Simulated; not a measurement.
# Ga2Te4Sb2, PBEsol: a self-consistent calculation at fixed positions

Program: an electronic-structure code (development build), plane waves with its own PAW datasets. The cell is a known structure type with other elements put in, at an estimated volume. It was generated, and needn't be a real material.

## Input

Lengths are in Å, energies in eV and positions fractional. Keys for the starting density, mixing and convergence are left out.

```yaml
crystal:
  lattice:
    - [0.0, 0.0, 6.894934]
    - [4.232877, -4.232877, 3.447467]
    - [4.232877, 4.232877, -3.447467]
  atoms:
    - { symbol: Ga, position: [0.75, 0.5, 0.5] }
    - { symbol: Ga, position: [0.25, 0.5, 0.5] }
    - { symbol: Te, position: [0.67, 0.5, 0.84] }
    - { symbol: Te, position: [0.17, 0.16, 0.5] }
    - { symbol: Te, position: [0.33, 0.5, 0.16] }
    - { symbol: Te, position: [0.83, 0.84, 0.5] }
    - { symbol: Sb, position: [0.25, 0.0, 0.0] }
    - { symbol: Sb, position: [0.75, 0.0, 0.0] }
kpoints:
  mp_grid: { grid: [4, 3, 3], shift: [0.0, 0.0, 0.0] }
magnetization:
  spin_polarized: false
scf:
  occupations: { method: fermi_dirac, width: 0.013 }
  lower_state_search: "off"
hamiltonian:
  pseudopotentials: { kind: paw }
  xc: pbesol
basis:
  ecutwfc: 420
```

## Result

- Free energy: -47908.1736 eV per cell, -5988.5217 eV per atom (its zero depends on the PAW datasets)
- Energy extrapolated to zero smearing: -47908.1712 eV per cell
- Valence electrons: 120
- k-points at the start of the run: 14
- Spin: not polarised

Electrons near each atom are the smooth valence density's integral over a sphere (radii in Å: Ga 1.40, Te 1.40, Sb 1.40). The spheres may overlap, only waves up to 11 Å⁻¹ are summed, and the values aren't ionic charges.

| Atom | Electrons |
|---|---|
| Ga 1 | 11.99 |
| Ga 2 | 11.99 |
| Te 3 | 14.08 |
| Te 4 | 14.08 |
| Te 5 | 14.08 |
| Te 6 | 14.08 |
| Sb 7 | 12.80 |
| Sb 8 | 12.80 |

Long-wave Fourier components of the smooth valence density, as its integral over the cell times exp(-iG·r), in electrons:

| h k l | d, Å | Re | Im |
|---|---|---|---|
| 0 0 1 | 5.986 | -10.4 | 0.00 |
| 0 1 0 | 5.986 | -10.4 | 0.00 |
| 0 1 1 | 4.233 | 17.7 | 0.00 |
| 0 1 -1 | 4.233 | 17.7 | 0.00 |
| 2 1 -1 | 3.447 | 3.15 | 0.00 |
| 1 2 0 | 3.319 | -30.1 | 0.00 |
| 1 2 -1 | 3.319 | 30.1 | 0.00 |
| 1 -1 0 | 3.319 | 30.1 | 0.00 |
| 1 0 1 | 3.319 | -30.1 | 0.00 |
| 1 0 -2 | 3.319 | 30.1 | 0.00 |
| 1 1 1 | 3.319 | 30.1 | 0.00 |
| 1 1 -2 | 3.319 | -30.1 | 0.00 |
| 1 -1 -1 | 3.319 | -30.1 | 0.00 |
| 0 0 2 | 2.993 | 46.2 | 0.00 |

This state isn't known to be the ground state.
